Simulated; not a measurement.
# N4K2F2S2Ca2Mn2Mg4, PBE: a self-consistent calculation at fixed positions

Program: an electronic-structure code (development build), plane waves with its own PAW datasets. The cell is a stack of two films. It was generated, and needn't be a real material.

## Input

Lengths are in Å, energies in eV and positions fractional. Keys for the starting density, mixing and convergence are left out.

```yaml
crystal:
  lattice:
    - [9.497707, -0.018873, 0.031927]
    - [-0.009445, 4.740628, -0.037459]
    - [0.026396, -0.061886, 7.893646]
  atoms:
    - { symbol: "N", position: [0.614126, 0.846309, 0.423431] }
    - { symbol: "N", position: [0.25387, 0.342269, 0.402984] }
    - { symbol: "N", position: [0.246974, 0.766754, 0.410327] }
    - { symbol: "N", position: [0.61423, 0.279175, 0.423427] }
    - { symbol: K, position: [0.413096, 0.065613, 0.13602] }
    - { symbol: K, position: [0.804829, 0.558522, 0.201959] }
    - { symbol: F, position: [0.929619, 0.049689, 0.24956] }
    - { symbol: F, position: [0.271672, 0.54568, 0.091459] }
    - { symbol: S, position: [0.00987, 0.041324, 0.043795] }
    - { symbol: S, position: [0.197195, 0.552001, 0.28982] }
    - { symbol: Ca, position: [0.828439, 0.149204, 0.642015] }
    - { symbol: Ca, position: [0.377671, 0.649885, 0.847153] }
    - { symbol: Mn, position: [0.103963, 0.159734, 0.841116] }
    - { symbol: Mn, position: [0.106314, 0.645612, 0.636997] }
    - { symbol: Mg, position: [0.60743, 0.152947, 0.854257] }
    - { symbol: Mg, position: [0.593154, 0.653934, 0.640852] }
    - { symbol: Mg, position: [0.274538, 0.151417, 0.644613] }
    - { symbol: Mg, position: [0.932279, 0.651816, 0.844928] }
kpoints:
  mp_grid: { grid: [2, 4, 3], shift: [0.5, 0.0, 0.5] }
magnetization:
  spin_polarized: false
scf:
  occupations: { method: fermi_dirac }
  lower_state_search: "off"
hamiltonian:
  pseudopotentials: { kind: paw }
  xc: pbe
basis:
  ecutwfc: 420
```

## Result

- Free energy: -27142.7534 eV per cell, -1507.9307 eV per atom (its zero depends on the PAW datasets)
- Energy extrapolated to zero smearing: -27142.4917 eV per cell
- Valence electrons: 154
- k-points at the start of the run: 12
- Spin: not polarised

Electrons near each atom are the smooth valence density's integral over a sphere (radii in Å: N 1.02, K 1.40, F 0.96, S 1.32, Ca 1.40, Mn 1.40, Mg 1.40). The spheres may overlap, only waves up to 11 Å⁻¹ are summed, and the values aren't ionic charges.

| Atom | Electrons |
|---|---|
| N 1 | 4.41 |
| N 2 | 5.19 |
| N 3 | 5.14 |
| N 4 | 4.31 |
| K 5 | 7.88 |
| K 6 | 7.86 |
| F 7 | 6.71 |
| F 8 | 6.79 |
| S 9 | 5.92 |
| S 10 | 7.88 |
| Ca 11 | 8.48 |
| Ca 12 | 8.62 |
| Mn 13 | 14.93 |
| Mn 14 | 14.22 |
| Mg 15 | 8.99 |
| Mg 16 | 9.27 |
| Mg 17 | 9.21 |
| Mg 18 | 9.15 |

Long-wave Fourier components of the smooth valence density, as its integral over the cell times exp(-iG·r), in electrons:

| h k l | d, Å | Re | Im |
|---|---|---|---|
| 1 0 0 | 9.498 | 13.2 | -19.3 |
| 0 0 1 | 7.893 | -2.16 | 26.2 |
| 1 0 1 | 6.090 | 9.93 | 5.09 |
| 1 0 -1 | 6.051 | 0.86 | -9.13 |
| 2 0 0 | 4.749 | -5.51 | -13.0 |
| 0 1 0 | 4.740 | -0.81 | -0.86 |
| 1 -1 0 | 4.248 | -0.84 | 6.16 |
| 1 1 0 | 4.235 | 1.10 | 6.87 |
| 0 1 -1 | 4.092 | 4.24 | -7.27 |
| 2 0 1 | 4.081 | 36.1 | 28.6 |
| 2 0 -1 | 4.057 | -6.54 | 5.15 |
| 0 1 1 | 4.036 | 6.13 | -5.48 |
| 0 0 2 | 3.946 | -21.4 | -2.33 |
| 1 -1 1 | 3.768 | 4.69 | -0.82 |

This state isn't known to be the ground state.
